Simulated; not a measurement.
# I2As8O12Zr2, r2SCAN: a self-consistent calculation at fixed positions

Program: an electronic-structure code (development build), plane waves with its own PAW datasets. The cell is a slab in vacuum. It was generated, and needn't be a real material.

## Input

Lengths are in Å, energies in eV and positions fractional. Keys for the starting density, mixing and convergence are left out.

```yaml
crystal:
  lattice:
    - [4.997347, 0.0, 0.0]
    - [2.549998, -4.559319, 0.0]
    - [0.0, 0.0, 25.358541]
  atoms:
    - { symbol: I, position: [0.980084, 0.949884, 0.310092] }
    - { symbol: I, position: [0.987825, 0.951694, 0.661803] }
    - { symbol: As, position: [0.375154, 0.306742, 0.038902] }
    - { symbol: As, position: [0.288267, 0.339899, 0.389168] }
    - { symbol: As, position: [0.658618, 0.669827, 0.032352] }
    - { symbol: As, position: [0.629988, 0.667911, 0.38113] }
    - { symbol: As, position: [0.33106, 0.296343, 0.234635] }
    - { symbol: As, position: [0.294799, 0.304238, 0.588917] }
    - { symbol: As, position: [0.652823, 0.659818, 0.23368] }
    - { symbol: As, position: [0.647809, 0.631487, 0.585361] }
    - { symbol: O, position: [0.504176, 0.496211, 0.082341] }
    - { symbol: O, position: [0.475983, 0.479883, 0.423276] }
    - { symbol: O, position: [0.981349, 0.501094, 0.076293] }
    - { symbol: O, position: [0.994367, 0.481516, 0.41801] }
    - { symbol: O, position: [0.494859, 0.964295, 0.072657] }
    - { symbol: O, position: [0.463048, 0.971397, 0.42031] }
    - { symbol: O, position: [0.473087, 0.986401, 0.201863] }
    - { symbol: O, position: [0.439904, 0.980245, 0.550324] }
    - { symbol: O, position: [0.985026, 0.472729, 0.195799] }
    - { symbol: O, position: [0.978237, 0.484437, 0.544291] }
    - { symbol: O, position: [0.506267, 0.486493, 0.196416] }
    - { symbol: O, position: [0.459245, 0.46368, 0.550447] }
    - { symbol: Zr, position: [0.008043, 0.997013, 0.134094] }
    - { symbol: Zr, position: [0.990069, 0.98866, 0.485713] }
kpoints:
  mp_grid: { grid: [4, 4, 1], shift: [0.0, 0.5, 0.0] }
magnetization:
  spin_polarized: false
scf:
  occupations: { method: fermi_dirac }
  lower_state_search: "off"
hamiltonian:
  pseudopotentials: { kind: paw }
  xc: r2scan
basis:
  ecutwfc: 500
```

## Result

- Free energy: -69169.5681 eV per cell, -2882.0653 eV per atom (its zero depends on the PAW datasets)
- Energy extrapolated to zero smearing: -69169.3426 eV per cell
- Valence electrons: 250
- k-points at the start of the run: 8
- Spin: not polarised

Electrons near each atom are the smooth valence density's integral over a sphere (radii in Å: I 1.40, As 1.40, O 0.95, Zr 1.40). The spheres may overlap, only waves up to 11 Å⁻¹ are summed, and the values aren't ionic charges.

| Atom | Electrons |
|---|---|
| I 1 | 15.13 |
| I 2 | 15.07 |
| As 3 | 14.84 |
| As 4 | 16.75 |
| As 5 | 15.23 |
| As 6 | 15.14 |
| As 7 | 15.45 |
| As 8 | 15.39 |
| As 9 | 15.90 |
| As 10 | 15.09 |
| O 11 | 5.75 |
| O 12 | 5.90 |
| O 13 | 5.74 |
| O 14 | 6.21 |
| O 15 | 5.91 |
| O 16 | 5.88 |
| O 17 | 6.05 |
| O 18 | 5.84 |
| O 19 | 5.87 |
| O 20 | 5.85 |
| O 21 | 5.86 |
| O 22 | 5.89 |
| Zr 23 | 9.69 |
| Zr 24 | 9.71 |

Long-wave Fourier components of the smooth valence density, as its integral over the cell times exp(-iG·r), in electrons:

| h k l | d, Å | Re | Im |
|---|---|---|---|
| 0 0 1 | 25.358 | -46.0 | -80.1 |
| 0 0 2 | 12.679 | 25.2 | -48.7 |
| 0 0 3 | 8.453 | 18.3 | 2.10 |
| 0 0 4 | 6.340 | -11.1 | -22.8 |
| 0 0 5 | 5.072 | 53.5 | -31.4 |
| 0 1 0 | 4.559 | -24.0 | 3.26 |
| 0 1 1 | 4.487 | -1.60 | 14.3 |
| 0 1 -1 | 4.487 | -2.52 | -15.5 |
| 1 1 0 | 4.403 | -26.8 | -5.54 |
| 1 0 0 | 4.362 | -27.0 | -5.10 |
| 1 1 1 | 4.338 | -7.27 | 16.9 |
| 1 1 -1 | 4.338 | 1.60 | -16.8 |
| 1 0 1 | 4.298 | -10.6 | 26.4 |
| 1 0 -1 | 4.298 | -9.47 | -9.78 |

This state isn't known to be the ground state.
